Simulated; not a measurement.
# F11NaZr2Ag, PBE: a self-consistent calculation at fixed positions

Program: an electronic-structure code (development build), plane waves with its own PAW datasets. The cell is a slab in vacuum. It was generated, and needn't be a real material.

## Input

Lengths are in Å, energies in eV and positions fractional. Keys for the starting density, mixing and convergence are left out.

```yaml
crystal:
  lattice:
    - [7.60641, 0.0, 0.0]
    - [-0.948733, -9.394221, 0.0]
    - [0.0, 0.0, 17.15311848]
  atoms:
    - { symbol: F, position: [0.201862, 0.628813, 0.56086477] }
    - { symbol: F, position: [0.63183, 0.751073, 0.41025275] }
    - { symbol: F, position: [0.96387, 0.709775, 0.41359732] }
    - { symbol: F, position: [0.822695, 0.687402, 0.53014778] }
    - { symbol: Na, position: [0.897963, 0.200751, 0.46649823] }
    - { symbol: F, position: [0.361829, 0.929973, 0.58974725] }
    - { symbol: F, position: [0.275185, 0.82009, 0.41557803] }
    - { symbol: F, position: [0.589559, 0.531861, 0.53092874] }
    - { symbol: Zr, position: [0.095082, 0.798796, 0.52419622] }
    - { symbol: Zr, position: [0.746705, 0.58708, 0.42435067] }
    - { symbol: F, position: [0.005407, 0.969945, 0.51633942] }
    - { symbol: F, position: [0.860527, 0.4148, 0.46286599] }
    - { symbol: F, position: [0.619135, 0.09931, 0.50770731] }
    - { symbol: F, position: [0.22792, 0.315561, 0.45435649] }
    - { symbol: Ag, position: [0.305837, 0.437555, 0.58389002] }
kpoints:
  mp_grid: { grid: [3, 2, 1], shift: [0.5, 0.5, 0.0] }
magnetization:
  spin_polarized: false
scf:
  occupations: { method: fermi_dirac }
hamiltonian:
  pseudopotentials: { kind: paw }
  xc: pbe
basis:
  ecutwfc: 420
efield:
  axis: 3
  dipole_correction: true
```

## Result

- Free energy: -26341.0675 eV per cell, -1756.0712 eV per atom (its zero depends on the PAW datasets)
- Energy extrapolated to zero smearing: -26340.8982 eV per cell
- Valence electrons: 129
- k-points at the start of the run: 3
- Spin: not polarised

Electrons near each atom are the smooth valence density's integral over a sphere (radii in Å: F 0.96, Na 1.40, Zr 1.40, Ag 1.40). The spheres may overlap, only waves up to 11 Å⁻¹ are summed, and the values aren't ionic charges.

| Atom | Electrons |
|---|---|
| F 1 | 6.75 |
| F 2 | 6.72 |
| F 3 | 6.76 |
| F 4 | 6.71 |
| Na 5 | 8.28 |
| F 6 | 6.52 |
| F 7 | 6.58 |
| F 8 | 6.64 |
| Zr 9 | 10.21 |
| Zr 10 | 10.46 |
| F 11 | 6.77 |
| F 12 | 6.72 |
| F 13 | 6.47 |
| F 14 | 6.54 |
| Ag 15 | 17.76 |

Long-wave Fourier components of the smooth valence density, as the integral over the cell of the density times exp(-iG·r), in electrons:

| h k l | d, Å | Re | Im |
|---|---|---|---|
| 0 0 1 | 17.153 | -118 | -0.32 |
| 0 1 0 | 9.394 | -22.4 | 23.6 |
| 0 0 2 | 8.577 | 88.6 | 0.26 |
| 0 1 1 | 8.239 | 25.1 | -22.2 |
| 0 1 -1 | 8.239 | 14.0 | -17.9 |
| 1 0 0 | 7.568 | 11.1 | -6.74 |
| 1 0 1 | 6.924 | 4.64 | -2.25 |
| 1 0 -1 | 6.924 | -28.4 | 10.9 |
| 0 1 2 | 6.334 | -19.3 | 14.4 |
| 0 1 -2 | 6.334 | -4.37 | 7.25 |
| 1 -1 0 | 6.206 | 6.94 | -7.30 |
| 1 -1 1 | 5.836 | -12.4 | 8.27 |
| 1 -1 -1 | 5.836 | 0.10 | 6.20 |
| 0 0 3 | 5.718 | -50.2 | 0.42 |

This state isn't known to be the ground state.
